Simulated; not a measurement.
# Ta2O6Ag2, PBE: a self-consistent calculation at fixed positions

Program: an electronic-structure code (development build), plane waves with its own PAW datasets. The cell is strained, with displaced atoms. It was generated, and needn't be a real material.

## Input

Lengths are in Å, energies in eV and positions fractional. Keys for the starting density, mixing and convergence are left out.

```yaml
crystal:
  lattice:
    - [5.521719, 0.16109, -0.058971]
    - [-2.621352, 4.47942, -0.032626]
    - [-0.141777, -3.099289, 4.638855]
  atoms:
    - { symbol: Ta, position: [0.000133, 0.009558, 0.988211] }
    - { symbol: Ta, position: [0.487338, 0.985816, 0.49434] }
    - { symbol: O, position: [0.790788, 0.495074, 0.734158] }
    - { symbol: O, position: [0.223158, 0.025321, 0.746922] }
    - { symbol: O, position: [0.696014, 0.933129, 0.745897] }
    - { symbol: O, position: [0.724673, 0.927764, 0.259717] }
    - { symbol: O, position: [0.198961, 0.510256, 0.258253] }
    - { symbol: O, position: [0.297721, 0.032562, 0.253856] }
    - { symbol: Ag, position: [0.247087, 0.492347, 0.755339] }
    - { symbol: Ag, position: [0.748513, 0.503904, 0.252388] }
kpoints:
  mp_grid: { grid: [4, 5, 4], shift: [0.5, 0.5, 0.0] }
magnetization:
  spin_polarized: false
scf:
  occupations: { method: fermi_dirac }
  lower_state_search: "off"
hamiltonian:
  pseudopotentials: { kind: paw }
  xc: pbe
basis:
  ecutwfc: 420
```

## Result

- Free energy: -38453.5236 eV per cell, -3845.3524 eV per atom (its zero depends on the PAW datasets)
- Energy extrapolated to zero smearing: -38453.5235 eV per cell
- Valence electrons: 100
- k-points at the start of the run: 40
- Spin: not polarised

Electrons near each atom are the smooth valence density's integral over a sphere (radii in Å: Ta 1.40, O 0.95, Ag 1.40). The spheres may overlap, only waves up to 11 Å⁻¹ are summed, and the values aren't ionic charges.

| Atom | Electrons |
|---|---|
| Ta 1 | 12.20 |
| Ta 2 | 12.54 |
| O 3 | 5.83 |
| O 4 | 5.80 |
| O 5 | 5.87 |
| O 6 | 5.75 |
| O 7 | 5.93 |
| O 8 | 5.84 |
| Ag 9 | 17.90 |
| Ag 10 | 17.94 |

Long-wave Fourier components of the smooth valence density, as its integral over the cell times exp(-iG·r), in electrons:

| h k l | d, Å | Re | Im |
|---|---|---|---|
| 0 0 1 | 4.596 | -1.26 | 0.32 |
| 1 0 0 | 4.527 | -0.12 | -0.62 |
| 1 -1 0 | 4.366 | 0.63 | 0.48 |
| 0 1 -1 | 4.356 | -1.77 | -1.93 |
| 1 0 -1 | 4.024 | -3.69 | -3.10 |
| 1 -1 1 | 3.818 | -3.92 | 3.50 |
| 0 1 0 | 3.755 | -4.13 | 2.50 |
| 0 1 -2 | 2.783 | 28.0 | -2.68 |
| 1 0 1 | 2.768 | 27.5 | 1.49 |
| 1 -1 -1 | 2.763 | 27.9 | -1.05 |
| 2 -1 0 | 2.757 | 26.3 | 0.77 |
| 1 1 -1 | 2.728 | 26.3 | -0.53 |
| 1 -2 1 | 2.595 | 24.2 | -0.20 |
| 1 0 -2 | 2.429 | -1.25 | -0.59 |

This state isn't known to be the ground state.
